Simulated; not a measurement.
# Br6H2Pr, r2SCAN: a self-consistent calculation at fixed positions

Program: an electronic-structure code (development build), plane waves with its own PAW datasets. The cell is a known structure type with other elements put in, at an estimated volume. It was generated, and needn't be a real material.

## Input

Lengths are in Å, energies in eV and positions fractional. Keys for the starting density, mixing and convergence are left out.

```yaml
crystal:
  lattice:
    - [0.0, 5.11987645, 5.11987645]
    - [5.11987645, 0.0, 5.11987645]
    - [5.11987645, 5.11987645, 0.0]
  atoms:
    - { symbol: Br, position: [0.75, 0.25, 0.25] }
    - { symbol: Br, position: [0.25, 0.75, 0.25] }
    - { symbol: Br, position: [0.25, 0.75, 0.75] }
    - { symbol: Br, position: [0.75, 0.25, 0.75] }
    - { symbol: Br, position: [0.25, 0.25, 0.75] }
    - { symbol: Br, position: [0.75, 0.75, 0.25] }
    - { symbol: H, position: [0.25, 0.25, 0.25] }
    - { symbol: H, position: [0.75, 0.75, 0.75] }
    - { symbol: Pr, position: [0.0, 0.0, 0.0] }
kpoints:
  mp_grid: { grid: [3, 3, 3], shift: [0.0, 0.0, 0.0] }
magnetization:
  spin_polarized: true
scf:
  occupations: { method: fermi_dirac }
hamiltonian:
  pseudopotentials: { kind: paw }
  xc: r2scan
basis:
  ecutwfc: 500
```

## Result

- Free energy: -23738.9170 eV per cell, -2637.6574 eV per atom (its zero depends on the PAW datasets)
- Energy extrapolated to zero smearing: -23738.8254 eV per cell
- Valence electrons: 57
- k-points at the start of the run: 4
- Spin: collinear
- Total spin moment of the cell: about 2.0 μB

Electrons near each atom are the smooth valence density's integral over a sphere (radii in Å: Br 1.40, H 0.66, Pr 1.40). The spheres may overlap, only waves up to 11 Å⁻¹ are summed, and the values aren't ionic charges. The spin moments are the program's own, from other spheres that don't overlap.

| Atom | Electrons | Spin moment, μB |
|---|---|---|
| Br 1 | 6.06 | 0.01 |
| Br 2 | 6.06 | 0.01 |
| Br 3 | 6.06 | 0.01 |
| Br 4 | 6.06 | 0.01 |
| Br 5 | 6.06 | 0.01 |
| Br 6 | 6.06 | 0.01 |
| H 7 | 0.45 | 0.91 |
| H 8 | 0.45 | 0.91 |
| Pr 9 | 10.79 | 0.01 |

Long-wave Fourier components of the smooth valence density, as its integral over the cell times exp(-iG·r), in electrons:

| h k l | d, Å | Re | Im |
|---|---|---|---|
| 0 0 1 | 5.912 | 10.1 | 0.00 |
| 0 1 0 | 5.912 | 10.1 | 0.00 |
| 1 0 0 | 5.912 | 10.1 | 0.00 |
| 1 1 1 | 5.912 | 10.1 | 0.00 |
| 0 1 1 | 5.120 | 17.8 | 0.00 |
| 1 0 1 | 5.120 | 17.8 | 0.00 |
| 1 1 0 | 5.120 | 17.8 | 0.00 |
| 0 1 -1 | 3.620 | 0.73 | 0.00 |
| 1 0 -1 | 3.620 | 0.73 | 0.00 |
| 1 1 2 | 3.620 | 0.73 | 0.00 |
| 1 -1 0 | 3.620 | 0.73 | 0.00 |
| 1 2 1 | 3.620 | 0.73 | 0.00 |
| 2 1 1 | 3.620 | 0.73 | 0.00 |
| 1 1 -1 | 3.087 | 5.70 | 0.00 |

This state isn't known to be the ground state. An open f shell has many self-consistent states, and a run often ends in a higher one.
